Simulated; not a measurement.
# Nd2Co4, a composed functional +U: a self-consistent calculation at fixed positions

Program: an electronic-structure code (development build), plane waves with its own PAW datasets. The cell is strained, with displaced atoms. It was generated, and needn't be a real material.

## Input

Lengths are in Å, energies in eV and positions fractional. Keys for the starting density, mixing and convergence are left out.

```yaml
crystal:
  lattice:
    - [0.005572, 3.688311, 3.667416]
    - [3.673691, 0.001704, 3.671284]
    - [3.672384, 3.690872, 0.003011]
  atoms:
    - { symbol: Nd, position: [0.993104, 0.994395, 0.007687] }
    - { symbol: Nd, position: [0.237287, 0.2654, 0.223439] }
    - { symbol: Co, position: [0.633738, 0.61949, 0.640034] }
    - { symbol: Co, position: [0.092046, 0.647279, 0.626904] }
    - { symbol: Co, position: [0.606575, 0.63124, 0.134706] }
    - { symbol: Co, position: [0.612829, 0.129792, 0.591009] }
kpoints:
  mp_grid: { grid: [4, 4, 4], shift: [0.5, 0.0, 0.0] }
magnetization:
  spin_polarized: false
scf:
  occupations: { method: fermi_dirac }
hamiltonian:
  pseudopotentials: { kind: paw }
  xc: { exchange: { rpbe: 0.83, pbe: 0.17 }, correlation: pbesol }
  hubbard:
    projectors: all-electron-ortho-atomic
    sites:
      - { species: Co, l: d, u_eff: 3.96 }
      - { species: Nd, l: f, u_eff: 3.88 }
basis:
  ecutwfc: 420
```

## Result

- Free energy: -35221.9929 eV per cell, -5870.3322 eV per atom (its zero depends on the PAW datasets)
- Energy extrapolated to zero smearing: -35221.8072 eV per cell
- Valence electrons: 96
- k-points at the start of the run: 32
- Spin: not polarised

Electrons near each atom are the smooth valence density's integral over a sphere (radii in Å: Nd 1.40, Co 1.39). The spheres may overlap, only waves up to 11 Å⁻¹ are summed, and the values aren't ionic charges.

| Atom | Electrons |
|---|---|
| Nd 1 | 11.73 |
| Nd 2 | 11.71 |
| Co 3 | 16.72 |
| Co 4 | 16.71 |
| Co 5 | 16.72 |
| Co 6 | 16.71 |

Eigenvalues of the Hubbard occupation matrices (for one spin):

- Nd 1 4f: 0.01 0.01 0.01 0.02 0.02 0.63 0.98
- Nd 2 4f: 0.01 0.01 0.01 0.02 0.02 0.63 0.98
- Co 3 3d: 0.69 0.70 0.86 0.88 0.89
- Co 4 3d: 0.67 0.69 0.88 0.88 0.89
- Co 5 3d: 0.67 0.69 0.88 0.88 0.89
- Co 6 3d: 0.67 0.69 0.87 0.89 0.90

Long-wave Fourier components of the smooth valence density, as its integral over the cell times exp(-iG·r), in electrons:

| h k l | d, Å | Re | Im |
|---|---|---|---|
| 1 1 1 | 4.248 | -7.88 | -15.4 |
| 0 1 0 | 4.245 | -11.0 | 12.8 |
| 0 0 1 | 4.244 | -11.3 | 9.04 |
| 1 0 0 | 4.240 | -10.0 | 12.6 |
| 1 0 1 | 3.689 | -1.30 | -1.60 |
| 0 1 1 | 3.670 | -4.07 | -0.80 |
| 1 1 0 | 3.668 | -0.81 | 0.78 |
| 1 1 2 | 2.603 | 9.36 | 10.4 |
| 0 1 -1 | 2.601 | 10.6 | 1.63 |
| 2 1 1 | 2.601 | 10.3 | 5.94 |
| 1 -1 0 | 2.600 | 11.1 | -3.49 |
| 1 2 1 | 2.597 | 10.9 | -2.36 |
| 1 0 -1 | 2.592 | 10.9 | -5.72 |
| 2 1 2 | 2.223 | 17.6 | -22.5 |

This state isn't known to be the ground state.
